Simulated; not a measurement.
# PrNi2Si2, PBE: a self-consistent calculation at fixed positions

Program: an electronic-structure code (development build), plane waves with its own PAW datasets. The cell is strained, with displaced atoms. It was generated, and needn't be a real material.

## Input

Lengths are in Å, energies in eV and positions fractional. Keys for the starting density, mixing and convergence are left out.

```yaml
crystal:
  lattice:
    - [-0.116671, 3.832222, -0.023537]
    - [3.992123, -0.116671, -0.010038]
    - [1.949667, 1.885775, -4.844296]
  atoms:
    - { symbol: Pr, position: [0.986567, 0.973465, 0.948917], spin: 2, spin_axis: [1.0, 0.0, 0.0] }
    - { symbol: Ni, position: [0.719089, 0.176073, 0.520193], spin: 2, spin_axis: [-0.5, 0.86602, 0.0] }
    - { symbol: Ni, position: [0.259288, 0.792445, 0.505585], spin: 2, spin_axis: [-0.49999, -0.86603, 0.0] }
    - { symbol: Si, position: [0.371417, 0.33248, 0.241867] }
    - { symbol: Si, position: [0.661583, 0.542849, 0.79754] }
kpoints:
  mp_grid: { grid: [5, 5, 4], shift: [0.0, 0.0, 0.5] }
magnetization:
  noncollinear: true
  spin_orbit: false
scf:
  occupations: { method: fermi_dirac }
hamiltonian:
  pseudopotentials: { kind: paw }
  xc: pbe
basis:
  ecutwfc: 420
```

## Result

- Free energy: -19887.4009 eV per cell, -3977.4802 eV per atom (its zero depends on the PAW datasets)
- Energy extrapolated to zero smearing: -19887.2718 eV per cell
- Valence electrons: 57
- k-points at the start of the run: 50
- Spin: spinor wavefunctions
- Total spin moment of the cell: about (1.8, 0.0, 0.0) μB

Electrons near each atom are the smooth valence density's integral over a sphere (radii in Å: Pr 1.40, Ni 1.38, Si 1.40). The spheres may overlap, only waves up to 11 Å⁻¹ are summed, and the values aren't ionic charges. The spin moments are the program's own, under a smooth weight round each atom that overlaps its neighbours', so an atom can show some of a neighbour's spin and they needn't add up to the total.

| Atom | Electrons | Spin moment (x, y, z), μB |
|---|---|---|
| Pr 1 | 10.70 | 1.59, -0.02, 0.00 |
| Ni 2 | 18.05 | -0.02, 0.00, 0.00 |
| Ni 3 | 18.16 | -0.02, 0.00, 0.00 |
| Si 4 | 4.05 | 0.00, 0.00, 0.00 |
| Si 5 | 4.08 | 0.01, 0.00, 0.00 |

Long-wave Fourier components of the smooth valence density, as its integral over the cell times exp(-iG·r), in electrons:

| h k l | d, Å | Re | Im |
|---|---|---|---|
| 0 0 1 | 4.827 | -22.3 | 5.39 |
| 0 1 1 | 3.692 | -5.52 | 2.54 |
| 0 1 0 | 3.678 | 15.2 | 1.19 |
| 1 0 1 | 3.573 | 5.89 | 3.46 |
| 1 0 0 | 3.543 | 1.24 | 0.60 |
| 1 -1 0 | 2.847 | -19.1 | -0.60 |
| 1 1 1 | 2.682 | -17.7 | 0.76 |
| 0 1 2 | 2.511 | 10.0 | 2.64 |
| 0 1 -1 | 2.497 | -5.29 | -2.14 |
| 1 0 2 | 2.478 | 2.38 | 2.64 |
| 1 -1 1 | 2.458 | 27.4 | -1.90 |
| 1 0 -1 | 2.448 | 8.57 | -0.28 |
| 1 -1 -1 | 2.447 | 27.3 | -0.27 |
| 0 0 2 | 2.414 | 25.8 | -1.33 |

This state isn't known to be the ground state. An open f shell has many self-consistent states, and a run often ends in a higher one.
